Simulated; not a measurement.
# As2La2Be2, a composed functional: a self-consistent calculation at fixed positions

Program: an electronic-structure code (development build), plane waves with its own PAW datasets. The cell is a known structure type with other elements put in, at an estimated volume. It was generated, and needn't be a real material.

## Input

Lengths are in Å, energies in eV and positions fractional. Keys for the starting density, mixing and convergence are left out.

```yaml
crystal:
  lattice:
    - [4.26208, 0.0, 0.0]
    - [0.0, 4.26208, 0.0]
    - [0.0, 0.0, 7.070119]
  atoms:
    - { symbol: As, position: [0.0, 0.5, 0.7783] }
    - { symbol: As, position: [0.5, 0.0, 0.2217] }
    - { symbol: La, position: [0.0, 0.5, 0.353] }
    - { symbol: La, position: [0.5, 0.0, 0.647] }
    - { symbol: Be, position: [0.0, 0.0, 0.0] }
    - { symbol: Be, position: [0.5, 0.5, 0.0] }
kpoints:
  mp_grid: { grid: [3, 3, 2], shift: [0, 0, 0] }
magnetization:
  spin_polarized: false
scf:
  occupations: { method: fermi_dirac }
hamiltonian:
  pseudopotentials: { kind: paw }
  xc: { exchange: pbesol, correlation: pbesol, exx: { coeff: 0.055 } }
basis:
  ecutwfc: 420
```

## Result

The hybrid ran on the mesh above. Its free energy and density were then corrected to a 4×4×3 mesh, by adding the change that a PBEsol run showed between the two meshes.

- Free energy: -22150.4503 eV per cell, -3691.7417 eV per atom (its zero depends on the PAW datasets)
- Valence electrons: 56
- k-points at the start of the run: 6
- Spin: not polarised

Electrons near each atom are the smooth valence density's integral over a sphere (radii in Å: As 1.40, La 1.40, Be 1.31). The spheres may overlap, only waves up to 11 Å⁻¹ are summed, and the values aren't ionic charges.

| Atom | Electrons |
|---|---|
| As 1 | 14.09 |
| As 2 | 14.09 |
| La 3 | 8.30 |
| La 4 | 8.30 |
| Be 5 | 1.46 |
| Be 6 | 1.46 |

Long-wave Fourier components of the smooth valence density, as its integral over the cell times exp(-iG·r), in electrons:

| h k l | d, Å | Re | Im |
|---|---|---|---|
| 0 0 1 | 7.070 | -2.83 | 0.00 |
| 0 1 1 | 3.650 | 0.00 | -13.7 |
| 0 1 -1 | 3.650 | 0.00 | 13.7 |
| 1 0 1 | 3.650 | 0.00 | 13.7 |
| 1 0 -1 | 3.650 | 0.00 | -13.7 |
| 0 0 2 | 3.535 | -22.1 | 0.00 |
| 1 1 0 | 3.014 | -27.1 | 0.00 |
| 1 -1 0 | 3.014 | -27.1 | 0.00 |
| 1 1 1 | 2.772 | 1.43 | 0.00 |
| 1 1 -1 | 2.772 | 1.43 | 0.00 |
| 1 -1 1 | 2.772 | 1.43 | 0.00 |
| 1 -1 -1 | 2.772 | 1.43 | 0.00 |
| 0 1 2 | 2.721 | 0.00 | -12.9 |
| 0 1 -2 | 2.721 | 0.00 | 12.9 |

This state isn't known to be the ground state.
